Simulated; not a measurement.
# W, PBEsol: a self-consistent calculation at fixed positions

Program: an electronic-structure code (development build), plane waves with its own PAW datasets. The cell is a known structure type with other elements put in, at an estimated volume. It was generated, and needn't be a real material.

## Input

Lengths are in Å, energies in eV and positions fractional. Keys for the starting density, mixing and convergence are left out.

```yaml
crystal:
  lattice:
    - [0.0, 2.706728, 0.0]
    - [2.706728, 0.0, 0.0]
    - [1.353364, 1.353364, -2.076141]
  atoms:
    - { symbol: W, position: [0.0, 0.0, 0.0] }
kpoints:
  mp_grid: { grid: [8, 8, 8], shift: [0.0, 0.0, 0.0] }
magnetization:
  spin_polarized: false
scf:
  occupations: { method: fermi_dirac }
  lower_state_search: "off"
hamiltonian:
  pseudopotentials: { kind: paw }
  xc: pbesol
basis:
  ecutwfc: 420
```

## Result

- Free energy: -10256.1075 eV per cell, -10256.1075 eV per atom (its zero depends on the PAW datasets)
- Energy extrapolated to zero smearing: -10256.0918 eV per cell
- Valence electrons: 14
- k-points at the start of the run: 59
- Spin: not polarised

Electrons near each atom are the smooth valence density's integral over a sphere (radii in Å: W 1.40). The spheres may overlap, only waves up to 11 Å⁻¹ are summed, and the values aren't ionic charges.

| Atom | Electrons |
|---|---|
| W 1 | 12.84 |

Long-wave Fourier components of the smooth valence density, as its integral over the cell times exp(-iG·r), in electrons:

| h k l | d, Å | Re | Im |
|---|---|---|---|
| 0 1 0 | 2.268 | 4.91 | 0.00 |
| 0 1 1 | 2.268 | 4.91 | 0.00 |
| 1 0 0 | 2.268 | 4.91 | 0.00 |
| 1 0 1 | 2.268 | 4.91 | 0.00 |
| 0 0 1 | 2.076 | 4.18 | 0.00 |
| 1 1 1 | 1.914 | 3.48 | 0.00 |
| 1 -1 0 | 1.914 | 3.48 | 0.00 |
| 1 1 0 | 1.407 | 1.46 | 0.00 |
| 1 1 2 | 1.407 | 1.46 | 0.00 |
| 1 -1 1 | 1.407 | 1.46 | 0.00 |
| 1 -1 -1 | 1.407 | 1.46 | 0.00 |
| 0 2 1 | 1.353 | 1.30 | 0.00 |
| 2 0 1 | 1.353 | 1.30 | 0.00 |
| 0 1 2 | 1.232 | 0.72 | 0.00 |

This state isn't known to be the ground state.
